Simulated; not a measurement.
# Rb2NaCrF6, r2SCAN +U: a self-consistent calculation at fixed positions

Program: an electronic-structure code (development build), plane waves with its own PAW datasets. The cell is strained, with displaced atoms. It was generated, and needn't be a real material.

## Input

Lengths are in Å, energies in eV and positions fractional. Keys for the starting density, mixing and convergence are left out.

```yaml
crystal:
  lattice:
    - [-0.056549, 4.138228, 4.144872]
    - [4.038328, 0.020155, 4.068169]
    - [4.121905, 4.145101, -0.063422]
  atoms:
    - { symbol: Rb, position: [0.248899, 0.247275, 0.246463] }
    - { symbol: Rb, position: [0.738729, 0.756381, 0.75047] }
    - { symbol: Na, position: [0.504772, 0.502078, 0.493868] }
    - { symbol: Cr, position: [0.005871, 0.004477, 0.996201] }
    - { symbol: F, position: [0.781016, 0.224315, 0.22821] }
    - { symbol: F, position: [0.227204, 0.768226, 0.233512] }
    - { symbol: F, position: [0.242065, 0.769357, 0.773256] }
    - { symbol: F, position: [0.759957, 0.227955, 0.766616] }
    - { symbol: F, position: [0.220081, 0.23978, 0.76055] }
    - { symbol: F, position: [0.774274, 0.755798, 0.246237] }
kpoints:
  mp_grid: { grid: [4, 4, 4], shift: [0.0, 0.0, 0.5] }
magnetization:
  spin_polarized: true
scf:
  occupations: { method: fermi_dirac }
hamiltonian:
  pseudopotentials: { kind: paw }
  xc: r2scan
  hubbard: { projectors: atomic, sites: [{ species: Cr, l: d, u_eff: 2.11 }] }
basis:
  ecutwfc: 500
```

## Result

- Free energy: -16298.4370 eV per cell, -1629.8437 eV per atom (its zero depends on the PAW datasets)
- Energy extrapolated to zero smearing: -16298.4370 eV per cell
- Valence electrons: 83
- k-points at the start of the run: 32
- Spin: collinear
- Total spin moment of the cell: about 3.0 μB

Electrons near each atom are the smooth valence density's integral over a sphere (radii in Å: Rb 1.40, Na 1.40, Cr 1.40, F 0.96). The spheres may overlap, only waves up to 11 Å⁻¹ are summed, and the values aren't ionic charges. The spin moments are the program's own, from other spheres that don't overlap.

| Atom | Electrons | Spin moment, μB |
|---|---|---|
| Rb 1 | 7.49 | 0.00 |
| Rb 2 | 7.49 | 0.00 |
| Na 3 | 8.56 | 0.00 |
| Cr 4 | 14.38 | 2.36 |
| F 5 | 6.79 | 0.02 |
| F 6 | 6.78 | 0.01 |
| F 7 | 6.78 | 0.01 |
| F 8 | 6.76 | 0.01 |
| F 9 | 6.78 | 0.02 |
| F 10 | 6.76 | 0.00 |

Eigenvalues of the Hubbard occupation matrices (spin up; spin down):

- Cr 4 3d: 0.38 0.40 0.98 0.98 0.98; 0.16 0.17 0.18 0.34 0.35

Long-wave Fourier components of the smooth valence density, as the integral over the cell of the density times exp(-iG·r), in electrons:

| h k l | d, Å | Re | Im |
|---|---|---|---|
| 0 0 1 | 4.823 | 7.61 | -0.05 |
| 1 0 0 | 4.812 | 8.38 | -0.19 |
| 1 1 1 | 4.725 | 8.88 | -0.43 |
| 0 1 0 | 4.694 | 8.08 | -0.14 |
| 1 1 0 | 4.136 | 19.5 | -1.73 |
| 1 0 1 | 4.131 | 19.4 | -2.14 |
| 0 1 1 | 4.106 | 19.7 | 0.03 |
| 1 0 -1 | 2.965 | 13.6 | -0.02 |
| 2 1 1 | 2.928 | 13.5 | -3.03 |
| 1 1 2 | 2.922 | 13.4 | 0.41 |
| 0 1 -1 | 2.918 | 13.1 | -1.23 |
| 1 -1 0 | 2.903 | 13.3 | 0.92 |
| 1 2 1 | 2.866 | 13.2 | 0.28 |
| 2 1 0 | 2.517 | 0.21 | -0.62 |

This state isn't known to be the ground state.
